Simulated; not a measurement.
# PdBiCl6Na2, PBE: a self-consistent calculation at fixed positions

Program: an electronic-structure code (development build), plane waves with its own PAW datasets. The cell is a known structure type with other elements put in, at an estimated volume. It was generated, and needn't be a real material.

## Input

Lengths are in Å, energies in eV and positions fractional. Keys for the starting density, mixing and convergence are left out.

```yaml
crystal:
  lattice:
    - [0.0, 7.097697, 0.0]
    - [7.097697, 0.0, 0.0]
    - [3.548848, 3.548848, -5.192435]
  atoms:
    - { symbol: Pd, position: [0.0, 0.0, 0.0] }
    - { symbol: Bi, position: [0.5, 0.5, 0.0] }
    - { symbol: Cl, position: [0.288, 0.288, 0.424] }
    - { symbol: Cl, position: [0.712, 0.712, 0.576] }
    - { symbol: Na, position: [0.75, 0.25, 0.5] }
    - { symbol: Na, position: [0.25, 0.75, 0.5] }
    - { symbol: Cl, position: [0.218, 0.218, 0.0] }
    - { symbol: Cl, position: [0.218, 0.782, 0.0] }
    - { symbol: Cl, position: [0.782, 0.782, 0.0] }
    - { symbol: Cl, position: [0.782, 0.218, 0.0] }
kpoints:
  mp_grid: { grid: [3, 3, 4], shift: [0.5, 0.5, 0.0] }
magnetization:
  spin_polarized: false
scf:
  occupations: { method: fermi_dirac }
  lower_state_search: "off"
hamiltonian:
  pseudopotentials: { kind: paw }
  xc: pbe
basis:
  ecutwfc: 420
```

## Result

- Free energy: -28824.7593 eV per cell, -2882.4759 eV per atom (its zero depends on the PAW datasets)
- Energy extrapolated to zero smearing: -28824.7098 eV per cell
- Valence electrons: 93
- k-points at the start of the run: 14
- Spin: not polarised

Electrons near each atom are the smooth valence density's integral over a sphere (radii in Å: Pd 1.40, Bi 1.40, Cl 1.28, Na 1.40). The spheres may overlap, only waves up to 11 Å⁻¹ are summed, and the values aren't ionic charges.

| Atom | Electrons |
|---|---|
| Pd 1 | 17.90 |
| Bi 2 | 13.11 |
| Cl 3 | 6.44 |
| Cl 4 | 6.44 |
| Na 5 | 8.02 |
| Na 6 | 8.02 |
| Cl 7 | 6.36 |
| Cl 8 | 6.36 |
| Cl 9 | 6.36 |
| Cl 10 | 6.36 |

Long-wave Fourier components of the smooth valence density, as its integral over the cell times exp(-iG·r), in electrons:

| h k l | d, Å | Re | Im |
|---|---|---|---|
| 0 1 0 | 5.860 | 5.58 | 0.00 |
| 0 1 1 | 5.860 | 5.58 | 0.00 |
| 1 0 0 | 5.860 | 5.58 | 0.00 |
| 1 0 1 | 5.860 | 5.58 | 0.00 |
| 0 0 1 | 5.192 | 24.1 | 0.00 |
| 1 1 1 | 5.019 | 23.3 | 0.00 |
| 1 -1 0 | 5.019 | 23.3 | 0.00 |
| 1 1 0 | 3.609 | 29.2 | 0.00 |
| 1 1 2 | 3.609 | 29.2 | 0.00 |
| 1 -1 1 | 3.609 | 29.2 | 0.00 |
| 1 -1 -1 | 3.609 | 29.2 | 0.00 |
| 0 2 1 | 3.549 | 28.9 | 0.00 |
| 2 0 1 | 3.549 | 28.9 | 0.00 |
| 0 1 2 | 3.111 | 11.6 | 0.00 |

This state isn't known to be the ground state.
